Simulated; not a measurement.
# Ca4Sn2Se10, a composed functional: a self-consistent calculation at fixed positions

Program: an electronic-structure code (development build), plane waves with its own PAW datasets. The cell is a known structure type with other elements put in, at an estimated volume. It was generated, and needn't be a real material.

## Input

Lengths are in Å, energies in eV and positions fractional. Keys for the starting density, mixing and convergence are left out.

```yaml
crystal:
  lattice:
    - [8.079406, 0.0, 0.0]
    - [0.0, 11.795745, 0.0]
    - [0.0, 0.0, 3.992896]
  atoms:
    - { symbol: Ca, position: [0.46231, 0.17255, 0.5] }
    - { symbol: Ca, position: [0.53769, 0.82745, 0.5] }
    - { symbol: Ca, position: [0.96231, 0.32745, 0.5] }
    - { symbol: Ca, position: [0.03769, 0.67255, 0.5] }
    - { symbol: Sn, position: [0.0, 0.0, 0.0] }
    - { symbol: Sn, position: [0.5, 0.5, 0.0] }
    - { symbol: Se, position: [0.827, 0.09066, 0.5] }
    - { symbol: Se, position: [0.173, 0.90934, 0.5] }
    - { symbol: Se, position: [0.327, 0.40934, 0.5] }
    - { symbol: Se, position: [0.673, 0.59066, 0.5] }
    - { symbol: Se, position: [0.1701, 0.19536, 0.0] }
    - { symbol: Se, position: [0.8299, 0.80464, 0.0] }
    - { symbol: Se, position: [0.6701, 0.30464, 0.0] }
    - { symbol: Se, position: [0.3299, 0.69536, 0.0] }
    - { symbol: Se, position: [0.5, 0.0, 0.0] }
    - { symbol: Se, position: [0.0, 0.5, 0.0] }
kpoints:
  mp_grid: { grid: [3, 2, 5], shift: [0.0, 0.5, 0.0] }
magnetization:
  spin_polarized: false
scf:
  occupations: { method: gaussian, width: 0.0876 }
  lower_state_search: "off"
hamiltonian:
  pseudopotentials: { kind: paw }
  xc: { exchange: r2scan, correlation: pbesol }
basis:
  ecutwfc: 500
```

## Result

- Free energy: -74254.8071 eV per cell, -4640.9254 eV per atom (its zero depends on the PAW datasets)
- Energy extrapolated to zero smearing: -74254.7753 eV per cell
- Valence electrons: 228
- k-points at the start of the run: 6
- Spin: not polarised

Electrons near each atom are the smooth valence density's integral over a sphere (radii in Å: Ca 1.40, Sn 1.40, Se 1.40). The spheres may overlap, only waves up to 11 Å⁻¹ are summed, and the values aren't ionic charges.

| Atom | Electrons |
|---|---|
| Ca 1 | 8.42 |
| Ca 2 | 8.42 |
| Ca 3 | 8.42 |
| Ca 4 | 8.42 |
| Sn 5 | 12.20 |
| Sn 6 | 12.20 |
| Se 7 | 15.05 |
| Se 8 | 15.05 |
| Se 9 | 15.05 |
| Se 10 | 15.05 |
| Se 11 | 15.05 |
| Se 12 | 15.05 |
| Se 13 | 15.05 |
| Se 14 | 15.05 |
| Se 15 | 14.99 |
| Se 16 | 14.99 |

Long-wave Fourier components of the smooth valence density, as its integral over the cell times exp(-iG·r), in electrons:

| h k l | d, Å | Re | Im |
|---|---|---|---|
| 1 1 0 | 6.666 | 11.9 | 0.00 |
| 1 -1 0 | 6.666 | 11.9 | 0.00 |
| 0 2 0 | 5.898 | 13.2 | 0.00 |
| 1 2 0 | 4.764 | 7.43 | 0.00 |
| 1 -2 0 | 4.764 | -7.43 | 0.00 |
| 2 0 0 | 4.040 | 13.7 | 0.00 |
| 0 0 1 | 3.993 | 17.8 | 0.00 |
| 2 1 0 | 3.822 | -6.94 | 0.00 |
| 2 -1 0 | 3.822 | 6.94 | 0.00 |
| 1 3 0 | 3.535 | -4.32 | 0.00 |
| 1 -3 0 | 3.535 | -4.32 | 0.00 |
| 1 1 1 | 3.425 | -5.37 | 0.00 |
| 1 1 -1 | 3.425 | -5.37 | 0.00 |
| 1 -1 1 | 3.425 | -5.37 | 0.00 |

This state isn't known to be the ground state.
